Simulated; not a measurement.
# CSiOBH5, a composed functional: a self-consistent calculation at fixed positions

Program: an electronic-structure code (development build), plane waves with its own PAW datasets. The system is an isolated atom, molecule or cluster in a periodic box.

## Input

Lengths are in Å, energies in eV and positions fractional. Keys for the starting density, mixing and convergence are left out.

```yaml
crystal:
  lattice:
    - [9.860872, 0.0, 0.0]
    - [0.0, 10.667954, 0.0]
    - [0.0, 0.0, 12.732956]
  atoms:
    - { symbol: C, position: [0.51857588, 0.436016289, 0.341815665], spin: -1.0 }
    - { symbol: Si, position: [0.472969059, 0.409888029, 0.483724872], spin: 1.0 }
    - { symbol: O, position: [0.402265155, 0.549418297, 0.528559891], spin: 0.0 }
    - { symbol: B, position: [0.507325554, 0.601669306, 0.60796502], spin: 0.0 }
    - { symbol: H, position: [0.593644176, 0.491765788, 0.32854516], spin: 0.0 }
    - { symbol: H, position: [0.544316666, 0.342096143, 0.312142606], spin: 0.0 }
    - { symbol: H, position: [0.582161669, 0.371926037, 0.542573694], spin: 0.0 }
    - { symbol: H, position: [0.597734845, 0.657903857, 0.578435685], spin: 0.0 }
    - { symbol: H, position: [0.490190201, 0.577838837, 0.687857394], spin: 0.0 }
kpoints:
  mp_grid: { grid: [1, 1, 1], shift: [0.0, 0.0, 0.0] }
magnetization:
  spin_polarized: true
scf:
  occupations: { method: fermi_dirac }
hamiltonian:
  pseudopotentials: { kind: paw }
  xc: { exchange: r2scan, correlation: pbesol }
basis:
  ecutwfc: 500
```

## Result

- Free energy: -1697.9648 eV per cell, -188.6628 eV per atom (its zero depends on the PAW datasets)
- Energy extrapolated to zero smearing: -1697.9647 eV per cell
- Valence electrons: 22
- k-points at the start of the run: 1
- Spin: collinear
- Total spin moment of the cell: about 0.0 μB

Electrons near each atom are the smooth valence density's integral over a sphere (radii in Å: C 1.06, Si 1.40, O 0.95, B 1.15, H 0.66). The spheres may overlap, only waves up to 11 Å⁻¹ are summed, and the values aren't ionic charges. The spin moments are the program's own, from other spheres that don't overlap.

| Atom | Electrons | Spin moment, μB |
|---|---|---|
| C 1 | 4.24 | -0.12 |
| Si 2 | 4.26 | 0.04 |
| O 3 | 5.80 | 0.04 |
| B 4 | 3.49 | 0.00 |
| H 5 | 1.04 | 0.01 |
| H 6 | 0.87 | 0.01 |
| H 7 | 0.79 | -0.01 |
| H 8 | 0.86 | 0.00 |
| H 9 | 0.93 | 0.00 |

Long-wave Fourier components of the smooth valence density, as its integral over the cell times exp(-iG·r), in electrons:

| h k l | d, Å | Re | Im |
|---|---|---|---|
| 0 0 1 | 12.733 | -16.9 | -0.94 |
| 0 1 0 | 10.668 | -18.0 | -0.19 |
| 1 0 0 | 9.861 | -19.0 | -1.79 |
| 0 1 1 | 8.177 | 9.78 | 0.61 |
| 0 1 -1 | 8.177 | 17.9 | -1.31 |
| 1 0 1 | 7.796 | 15.5 | 3.38 |
| 1 0 -1 | 7.796 | 13.2 | 1.33 |
| 1 1 0 | 7.241 | 16.5 | 2.40 |
| 1 -1 0 | 7.241 | 14.6 | 1.64 |
| 0 0 2 | 6.367 | 6.81 | -1.00 |
| 1 1 1 | 6.295 | -10.0 | -3.62 |
| 1 1 -1 | 6.295 | -15.1 | -1.00 |
| 1 -1 1 | 6.295 | -15.8 | -3.26 |
| 1 -1 -1 | 6.295 | -6.14 | -1.88 |

This state isn't known to be the ground state.
